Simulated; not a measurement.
# YbAg2, r2SCAN: a self-consistent calculation at fixed positions

Program: an electronic-structure code (development build), plane waves with its own PAW datasets. The cell is a known structure type with other elements put in, at an estimated volume. It was generated, and needn't be a real material.

## Input

Lengths are in Å, energies in eV and positions fractional. Keys for the starting density, mixing and convergence are left out.

```yaml
crystal:
  lattice:
    - [0.0, 3.29751678, 0.0]
    - [3.29751678, 0.0, 0.0]
    - [1.64875839, 1.64875839, -5.83678565]
  atoms:
    - { symbol: Yb, position: [0.0, 0.0, 0.0] }
    - { symbol: Ag, position: [0.333, 0.333, 0.334] }
    - { symbol: Ag, position: [0.667, 0.667, 0.666] }
kpoints:
  mp_grid: { grid: [6, 6, 3], shift: [0.5, 0.5, 0.5] }
magnetization:
  spin_polarized: false
scf:
  occupations: { method: gaussian, width: 0.184 }
  lower_state_search: "off"
hamiltonian:
  pseudopotentials: { kind: paw }
  xc: r2scan
basis:
  ecutwfc: 500
```

## Result

- Free energy: -29014.1859 eV per cell, -9671.3953 eV per atom (its zero depends on the PAW datasets)
- Energy extrapolated to zero smearing: -29014.1589 eV per cell
- Valence electrons: 62
- k-points at the start of the run: 33
- Spin: not polarised

Electrons near each atom are the smooth valence density's integral over a sphere (radii in Å: Yb 1.40, Ag 1.40). The spheres may overlap, only waves up to 11 Å⁻¹ are summed, and the values aren't ionic charges.

| Atom | Electrons |
|---|---|
| Yb 1 | 22.11 |
| Ag 2 | 18.09 |
| Ag 3 | 18.09 |

Long-wave Fourier components of the smooth valence density, as the integral over the cell of the density times exp(-iG·r), in electrons:

| h k l | d, Å | Re | Im |
|---|---|---|---|
| 0 0 1 | 5.837 | 4.26 | 0.00 |
| 0 1 0 | 3.173 | 3.79 | 0.00 |
| 0 1 1 | 3.173 | 3.79 | 0.00 |
| 1 0 0 | 3.173 | 3.79 | 0.00 |
| 1 0 1 | 3.173 | 3.79 | 0.00 |
| 0 0 2 | 2.918 | 3.84 | 0.00 |
| 0 1 2 | 2.516 | 36.4 | 0.00 |
| 0 1 -1 | 2.516 | 36.4 | 0.00 |
| 1 0 2 | 2.516 | 36.4 | 0.00 |
| 1 0 -1 | 2.516 | 36.4 | 0.00 |
| 1 1 1 | 2.332 | 34.0 | 0.00 |
| 1 -1 0 | 2.332 | 34.0 | 0.00 |
| 1 1 0 | 2.165 | 3.70 | 0.00 |
| 1 1 2 | 2.165 | 3.70 | 0.00 |

This state isn't known to be the ground state.
